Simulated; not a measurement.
# Pd2Bi4Se8, r2SCAN: a self-consistent calculation at fixed positions

Program: an electronic-structure code (development build), plane waves with its own PAW datasets. The cell is a known structure type with other elements put in, at an estimated volume. It was generated, and needn't be a real material.

## Input

Lengths are in Å, energies in eV and positions fractional. Keys for the starting density, mixing and convergence are left out.

```yaml
crystal:
  lattice:
    - [0.0, 4.11530998, 0.0]
    - [7.18152033, -2.05765549, 0.0]
    - [-0.46521253, 2.05765549, -12.48920553]
  atoms:
    - { symbol: Pd, position: [0.0, 0.0, 0.0] }
    - { symbol: Pd, position: [0.0, 0.5, 0.5] }
    - { symbol: Bi, position: [0.226, 0.0841, 0.6321] }
    - { symbol: Bi, position: [0.774, 0.9159, 0.3679] }
    - { symbol: Bi, position: [0.3499, 0.5619, 0.8621] }
    - { symbol: Bi, position: [0.6501, 0.4381, 0.1379] }
    - { symbol: Se, position: [0.6859, 0.307, 0.9352] }
    - { symbol: Se, position: [0.3141, 0.693, 0.0648] }
    - { symbol: Se, position: [0.9991, 0.8281, 0.8299] }
    - { symbol: Se, position: [0.0009, 0.1719, 0.1701] }
    - { symbol: Se, position: [0.6244, 0.8208, 0.572] }
    - { symbol: Se, position: [0.3756, 0.1792, 0.428] }
    - { symbol: Se, position: [0.8432, 0.3621, 0.6757] }
    - { symbol: Se, position: [0.1568, 0.6379, 0.3243] }
kpoints:
  mp_grid: { grid: [5, 3, 2], shift: [0.0, 0.0, 0.0] }
magnetization:
  spin_polarized: false
scf:
  occupations: { method: fermi_dirac }
  lower_state_search: "off"
hamiltonian:
  pseudopotentials: { kind: paw }
  xc: r2scan
basis:
  ecutwfc: 500
```

## Result

- Free energy: -107443.7564 eV per cell, -7674.5540 eV per atom (its zero depends on the PAW datasets)
- Energy extrapolated to zero smearing: -107443.6694 eV per cell
- Valence electrons: 224
- k-points at the start of the run: 16
- Spin: not polarised

Electrons near each atom are the smooth valence density's integral over a sphere (radii in Å: Pd 1.40, Bi 1.40, Se 1.40). The spheres may overlap, only waves up to 11 Å⁻¹ are summed, and the values aren't ionic charges.

| Atom | Electrons |
|---|---|
| Pd 1 | 17.16 |
| Pd 2 | 17.13 |
| Bi 3 | 12.69 |
| Bi 4 | 12.69 |
| Bi 5 | 12.69 |
| Bi 6 | 12.69 |
| Se 7 | 14.98 |
| Se 8 | 14.98 |
| Se 9 | 15.08 |
| Se 10 | 15.08 |
| Se 11 | 15.00 |
| Se 12 | 15.00 |
| Se 13 | 15.02 |
| Se 14 | 15.02 |

Long-wave Fourier components of the smooth valence density, as its integral over the cell times exp(-iG·r), in electrons:

| h k l | d, Å | Re | Im |
|---|---|---|---|
| 0 0 1 | 12.489 | 0.78 | 0.00 |
| 0 1 0 | 7.176 | -4.49 | 0.00 |
| 0 1 -1 | 6.325 | -1.52 | 0.00 |
| 0 0 2 | 6.245 | 31.0 | 0.00 |
| 0 1 1 | 6.125 | -4.03 | 0.00 |
| 0 1 -2 | 4.800 | 24.6 | 0.00 |
| 0 1 2 | 4.626 | -12.5 | 0.00 |
| 0 0 3 | 4.163 | 1.81 | 0.00 |
| 1 0 0 | 3.913 | 30.2 | 0.00 |
| 1 -1 1 | 3.913 | 30.2 | 0.00 |
| 1 0 1 | 3.901 | -5.85 | 0.00 |
| 1 -1 0 | 3.901 | -5.85 | 0.00 |
| 0 1 -3 | 3.661 | 21.9 | 0.00 |
| 0 2 0 | 3.588 | -2.10 | 0.00 |

This state isn't known to be the ground state.
